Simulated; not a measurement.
# TlAs, PBE: a self-consistent calculation at fixed positions

Program: an electronic-structure code (development build), plane waves with its own PAW datasets. The cell is a known structure type with other elements put in, then strained and with its atoms displaced. It was generated, and needn't be a real material.

## Input

Lengths are in Å, energies in eV and positions fractional. Keys for the starting density, mixing and convergence are left out.

```yaml
crystal:
  lattice:
    - [-0.059591, 2.996918, 2.950191]
    - [2.967467, -0.029465, 2.920065]
    - [2.826685, 2.82601, 0.111317]
  atoms:
    - { symbol: Tl, position: [0.984804, 0.013754, 0.976073] }
    - { symbol: As, position: [0.216688, 0.251055, 0.217173] }
kpoints:
  mp_grid: { grid: [5, 5, 6], shift: [0.5, 0.0, 0.5] }
magnetization:
  spin_polarized: false
scf:
  occupations: { method: fermi_dirac }
  lower_state_search: "off"
hamiltonian:
  pseudopotentials: { kind: paw }
  xc: pbe
basis:
  ecutwfc: 420
```

## Result

- Free energy: -16299.1189 eV per cell, -8149.5594 eV per atom (its zero depends on the PAW datasets)
- Energy extrapolated to zero smearing: -16299.1182 eV per cell
- Valence electrons: 28
- k-points at the start of the run: 75
- Spin: not polarised

Electrons near each atom are the smooth valence density's integral over a sphere (radii in Å: Tl 1.40, As 1.40). The spheres may overlap, only waves up to 11 Å⁻¹ are summed, and the values aren't ionic charges.

| Atom | Electrons |
|---|---|
| Tl 1 | 11.64 |
| As 2 | 14.40 |

Long-wave Fourier components of the smooth valence density, as its integral over the cell times exp(-iG·r), in electrons:

| h k l | d, Å | Re | Im |
|---|---|---|---|
| 1 0 0 | 3.458 | 10.2 | -9.99 |
| 0 1 0 | 3.410 | 7.72 | -11.6 |
| 1 1 1 | 3.368 | 3.33 | 11.2 |
| 0 0 1 | 3.198 | 9.44 | -9.18 |
| 0 1 1 | 2.921 | -3.02 | -1.53 |
| 1 0 1 | 2.918 | -2.57 | -2.37 |
| 1 1 0 | 2.876 | -3.01 | -1.91 |
| 1 -1 0 | 2.140 | 11.7 | 2.41 |
| 2 1 1 | 2.102 | 10.2 | 5.38 |
| 1 2 1 | 2.081 | 10.9 | 3.18 |
| 1 0 -1 | 2.019 | 11.1 | -0.20 |
| 0 1 -1 | 1.999 | 10.6 | -2.40 |
| 1 1 2 | 1.996 | 9.40 | 5.24 |
| 2 0 1 | 1.813 | -0.86 | 6.20 |

This state isn't known to be the ground state.
